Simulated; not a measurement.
# PHoS4Zn, r2SCAN: a self-consistent calculation at fixed positions

Program: an electronic-structure code (development build), plane waves with its own PAW datasets. The cell is a known structure type with other elements put in, at an estimated volume. It was generated, and needn't be a real material.

## Input

Lengths are in Å, energies in eV and positions fractional. Keys for the starting density, mixing and convergence are left out.

```yaml
crystal:
  lattice:
    - [0.0, 5.886884, 0.0]
    - [5.886884, 0.0, 0.0]
    - [2.943442, 2.943442, -4.572646]
  atoms:
    - { symbol: P, position: [0.75, 0.25, 0.5] }
    - { symbol: Ho, position: [0.5, 0.5, 0.0] }
    - { symbol: S, position: [0.412, 0.9223, 0.7304] }
    - { symbol: S, position: [0.0777, 0.1424, 0.2696] }
    - { symbol: S, position: [0.8576, 0.3473, 0.7304] }
    - { symbol: S, position: [0.6527, 0.588, 0.2696] }
    - { symbol: Zn, position: [0.0, 0.0, 0.0] }
kpoints:
  mp_grid: { grid: [4, 4, 4], shift: [0.0, 0.0, 0.5] }
magnetization:
  spin_polarized: false
scf:
  occupations: { method: fermi_dirac }
  lower_state_search: standard
hamiltonian:
  pseudopotentials: { kind: paw }
  xc: r2scan
basis:
  ecutwfc: 500
```

## Result

- Free energy: -19040.5900 eV per cell, -2720.0843 eV per atom (its zero depends on the PAW datasets)
- Energy extrapolated to zero smearing: -19040.3843 eV per cell
- Valence electrons: 62
- k-points at the start of the run: 32 (the crystal's symmetry wasn't imposed)
- Spin: not polarised

Electrons near each atom are the smooth valence density's integral over a sphere (radii in Å: P 1.39, Ho 1.40, S 1.32, Zn 1.40). The spheres may overlap, only waves up to 11 Å⁻¹ are summed, and the values aren't ionic charges.

| Atom | Electrons |
|---|---|
| P 1 | 5.32 |
| Ho 2 | 19.27 |
| S 3 | 5.58 |
| S 4 | 5.58 |
| S 5 | 5.58 |
| S 6 | 5.58 |
| Zn 7 | 11.22 |

Long-wave Fourier components of the smooth valence density, as its integral over the cell times exp(-iG·r), in electrons:

| h k l | d, Å | Re | Im |
|---|---|---|---|
| 0 1 0 | 4.950 | -6.78 | -5.90 |
| 0 1 1 | 4.950 | -6.78 | 5.90 |
| 1 0 0 | 4.950 | -6.78 | 5.91 |
| 1 0 1 | 4.950 | -6.78 | -5.91 |
| 0 0 1 | 4.573 | 21.8 | 0.00 |
| 1 1 1 | 4.163 | 22.5 | 0.00 |
| 1 -1 0 | 4.163 | 22.5 | 0.00 |
| 1 1 0 | 3.078 | 24.1 | -10.6 |
| 1 1 2 | 3.078 | 24.1 | 10.6 |
| 1 -1 1 | 3.078 | 24.2 | -10.6 |
| 1 -1 -1 | 3.078 | 24.2 | 10.6 |
| 0 2 1 | 2.943 | 14.0 | 0.00 |
| 2 0 1 | 2.943 | 14.0 | 0.00 |
| 0 1 2 | 2.707 | -5.03 | -0.15 |

This state isn't known to be the ground state.
